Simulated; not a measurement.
# TlCs2, r2SCAN: a self-consistent calculation at fixed positions

Program: an electronic-structure code (development build), plane waves with its own PAW datasets. The cell is a crystal's, with a point defect. It was generated, and needn't be a real material.

## Input

Lengths are in Å, energies in eV and positions fractional. Keys for the starting density, mixing and convergence are left out.

```yaml
crystal:
  lattice:
    - [8.406866, 0.049375, 0.013597]
    - [0.024688, 4.379018, -0.012438]
    - [0.006798, -0.012438, 4.343381]
  atoms:
    - { symbol: Tl, position: [0.503392, 0.920794, 0.082397] }
    - { symbol: Cs, position: [0.238566, 0.589875, 0.490144] }
    - { symbol: Cs, position: [0.706874, 0.548738, 0.484726] }
kpoints:
  mp_grid: { grid: [2, 4, 4], shift: [0.0, 0.0, 0.0] }
magnetization:
  spin_polarized: false
scf:
  occupations: { method: fermi_dirac, width: 0.1173 }
  lower_state_search: "off"
hamiltonian:
  pseudopotentials: { kind: paw }
  xc: r2scan
basis:
  ecutwfc: 500
```

## Result

- Free energy: -22829.1798 eV per cell, -7609.7266 eV per atom (its zero depends on the PAW datasets)
- Energy extrapolated to zero smearing: -22829.0973 eV per cell
- Valence electrons: 31
- k-points at the start of the run: 20
- Spin: not polarised

Electrons near each atom are the smooth valence density's integral over a sphere (radii in Å: Tl 1.40, Cs 1.40). The spheres may overlap, only waves up to 11 Å⁻¹ are summed, and the values aren't ionic charges.

| Atom | Electrons |
|---|---|
| Tl 1 | 11.37 |
| Cs 2 | 6.70 |
| Cs 3 | 6.74 |

Long-wave Fourier components of the smooth valence density, as its integral over the cell times exp(-iG·r), in electrons:

| h k l | d, Å | Re | Im |
|---|---|---|---|
| 1 0 0 | 8.406 | -13.5 | 0.03 |
| 0 1 0 | 4.379 | -0.83 | 8.73 |
| 0 0 1 | 4.343 | -1.84 | -5.43 |
| 2 0 0 | 4.203 | 0.20 | -3.58 |
| 1 1 0 | 3.902 | -5.80 | -4.52 |
| 1 -1 0 | 3.865 | -7.79 | 4.20 |
| 1 0 1 | 3.864 | -6.48 | 4.76 |
| 1 0 -1 | 3.854 | -6.89 | -4.06 |
| 0 1 -1 | 3.092 | 9.17 | 3.01 |
| 0 1 1 | 3.075 | 12.8 | -2.29 |
| 2 1 0 | 3.050 | 12.1 | 2.56 |
| 2 0 1 | 3.025 | 11.3 | -1.28 |
| 2 0 -1 | 3.016 | 11.9 | 4.74 |
| 2 -1 0 | 3.015 | 10.2 | 0.63 |

This state isn't known to be the ground state.
